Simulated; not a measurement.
# GaCu2As2S6, PBE: a self-consistent calculation at fixed positions

Program: an electronic-structure code (development build), plane waves with its own PAW datasets. The cell is a known structure type with other elements put in, then strained and with its atoms displaced. It was generated, and needn't be a real material.

## Input

Lengths are in Å, energies in eV and positions fractional. Keys for the starting density, mixing and convergence are left out.

```yaml
crystal:
  lattice:
    - [6.22005, -0.00376, 0.004285]
    - [-3.113281, 5.391765, 0.001148]
    - [0.004595, 0.004074, 6.678994]
  atoms:
    - { symbol: Ga, position: [0.997324, 0.952409, 0.007736] }
    - { symbol: Cu, position: [0.325975, 0.653059, 0.382065] }
    - { symbol: Cu, position: [0.656495, 0.323642, 0.605981] }
    - { symbol: As, position: [0.312155, 0.680824, 0.923669] }
    - { symbol: As, position: [0.665331, 0.300659, 0.071502] }
    - { symbol: S, position: [0.181539, 0.304386, 0.771171] }
    - { symbol: S, position: [0.681472, 0.890461, 0.771406] }
    - { symbol: S, position: [0.151295, 0.815875, 0.77766] }
    - { symbol: S, position: [0.781235, 0.672706, 0.266005] }
    - { symbol: S, position: [0.349871, 0.126143, 0.237774] }
    - { symbol: S, position: [0.86859, 0.186225, 0.217166] }
kpoints:
  mp_grid: { grid: [4, 4, 3], shift: [0.5, 0.0, 0.5] }
magnetization:
  spin_polarized: false
scf:
  occupations: { method: fermi_dirac }
  lower_state_search: "off"
hamiltonian:
  pseudopotentials: { kind: paw }
  xc: pbe
basis:
  ecutwfc: 420
```

## Result

- Free energy: -32153.0277 eV per cell, -2923.0025 eV per atom (its zero depends on the PAW datasets)
- Energy extrapolated to zero smearing: -32152.9266 eV per cell
- Valence electrons: 117
- k-points at the start of the run: 24
- Spin: not polarised

Electrons near each atom are the smooth valence density's integral over a sphere (radii in Å: Ga 1.40, Cu 1.40, As 1.40, S 1.32). The spheres may overlap, only waves up to 11 Å⁻¹ are summed, and the values aren't ionic charges.

| Atom | Electrons |
|---|---|
| Ga 1 | 12.43 |
| Cu 2 | 17.79 |
| Cu 3 | 17.79 |
| As 4 | 14.78 |
| As 5 | 14.71 |
| S 6 | 5.27 |
| S 7 | 5.33 |
| S 8 | 5.92 |
| S 9 | 5.24 |
| S 10 | 5.54 |
| S 11 | 5.59 |

Long-wave Fourier components of the smooth valence density, as its integral over the cell times exp(-iG·r), in electrons:

| h k l | d, Å | Re | Im |
|---|---|---|---|
| 0 0 1 | 6.679 | 12.1 | -1.27 |
| 1 -1 0 | 5.390 | -18.4 | -2.55 |
| 0 1 0 | 5.390 | -9.46 | 0.80 |
| 1 0 0 | 5.385 | -13.7 | -1.16 |
| 0 1 1 | 4.197 | 19.2 | 4.71 |
| 1 -1 1 | 4.196 | 11.9 | -2.70 |
| 1 0 1 | 4.196 | 12.2 | -0.29 |
| 1 -1 -1 | 4.194 | 2.84 | -0.79 |
| 0 1 -1 | 4.192 | 12.8 | 1.81 |
| 1 0 -1 | 4.188 | 16.4 | -1.63 |
| 0 0 2 | 3.340 | 9.43 | 1.42 |
| 1 -2 0 | 3.113 | 50.0 | -8.19 |
| 2 -1 0 | 3.110 | 51.9 | 2.48 |
| 1 1 0 | 3.110 | 52.8 | 8.66 |

This state isn't known to be the ground state.
